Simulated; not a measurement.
# CrCuO2, a composed functional: a self-consistent calculation at fixed positions

Program: an electronic-structure code (development build), plane waves with its own PAW datasets. The cell is a known structure type with other elements put in, at an estimated volume. It was generated, and needn't be a real material.

## Input

Lengths are in Å, energies in eV and positions fractional. Keys for the starting density, mixing and convergence are left out.

```yaml
crystal:
  lattice:
    - [0.0, 2.83028847, 0.0]
    - [2.71350481, -1.41514473, 0.0]
    - [1.45902137, 0.0, -5.60125332]
  atoms:
    - { symbol: Cr, position: [0.5, 0.0, 0.5], spin: 3.0 }
    - { symbol: Cu, position: [0.0, 0.0, 0.0], spin: 1.0 }
    - { symbol: O, position: [0.416, 0.832, 0.857] }
    - { symbol: O, position: [0.584, 0.168, 0.143] }
kpoints:
  mp_grid: { grid: [4, 4, 2], shift: [0, 0, 0] }
magnetization:
  spin_polarized: true
scf:
  occupations: { method: fermi_dirac }
hamiltonian:
  pseudopotentials: { kind: paw }
  xc: { preset: r2scan0, exx: 0.101 }
basis:
  ecutwfc: 500
```

## Result

The hybrid ran on the mesh above. Its free energy and density were then corrected to a 7×7×3 mesh, by adding the change that an r2SCAN run showed between the two meshes.

- Free energy: -11145.5286 eV per cell, -2786.3822 eV per atom (its zero depends on the PAW datasets)
- Valence electrons: 45
- k-points at the start of the run: 14
- Spin: collinear
- Total spin moment of the cell: about 4.0 μB

Electrons near each atom are the smooth valence density's integral over a sphere (radii in Å: Cr 1.40, Cu 1.40, O 0.95). The spheres may overlap, only waves up to 11 Å⁻¹ are summed, and the values aren't ionic charges. The spin moments are the program's own, from other spheres that don't overlap.

| Atom | Electrons | Spin moment, μB |
|---|---|---|
| Cr 1 | 13.26 | 2.96 |
| Cu 2 | 20.80 | -0.02 |
| O 3 | 5.86 | 0.00 |
| O 4 | 5.86 | 0.00 |

Long-wave Fourier components of the smooth valence density, as its integral over the cell times exp(-iG·r), in electrons:

| h k l | d, Å | Re | Im |
|---|---|---|---|
| 0 0 1 | 5.601 | 12.0 | 0.00 |
| 0 0 2 | 2.801 | 21.0 | 0.00 |
| 0 1 1 | 2.648 | 1.88 | 0.00 |
| 0 1 0 | 2.626 | 26.0 | 0.00 |
| 1 0 0 | 2.491 | -1.79 | 0.00 |
| 1 -1 0 | 2.491 | -1.79 | 0.00 |
| 1 0 1 | 2.385 | 19.7 | 0.00 |
| 1 -1 -1 | 2.385 | 19.7 | 0.00 |
| 0 1 2 | 2.214 | 13.0 | 0.00 |
| 1 0 -1 | 2.182 | 13.1 | 0.00 |
| 1 -1 1 | 2.182 | 13.1 | 0.00 |
| 0 1 -1 | 2.176 | 11.3 | 0.00 |
| 1 0 2 | 1.983 | 8.87 | 0.00 |
| 1 -1 -2 | 1.983 | 8.87 | 0.00 |

This state isn't known to be the ground state. A hybrid can settle in a wrong state on a partly filled d or f shell, so these values are doubtful.
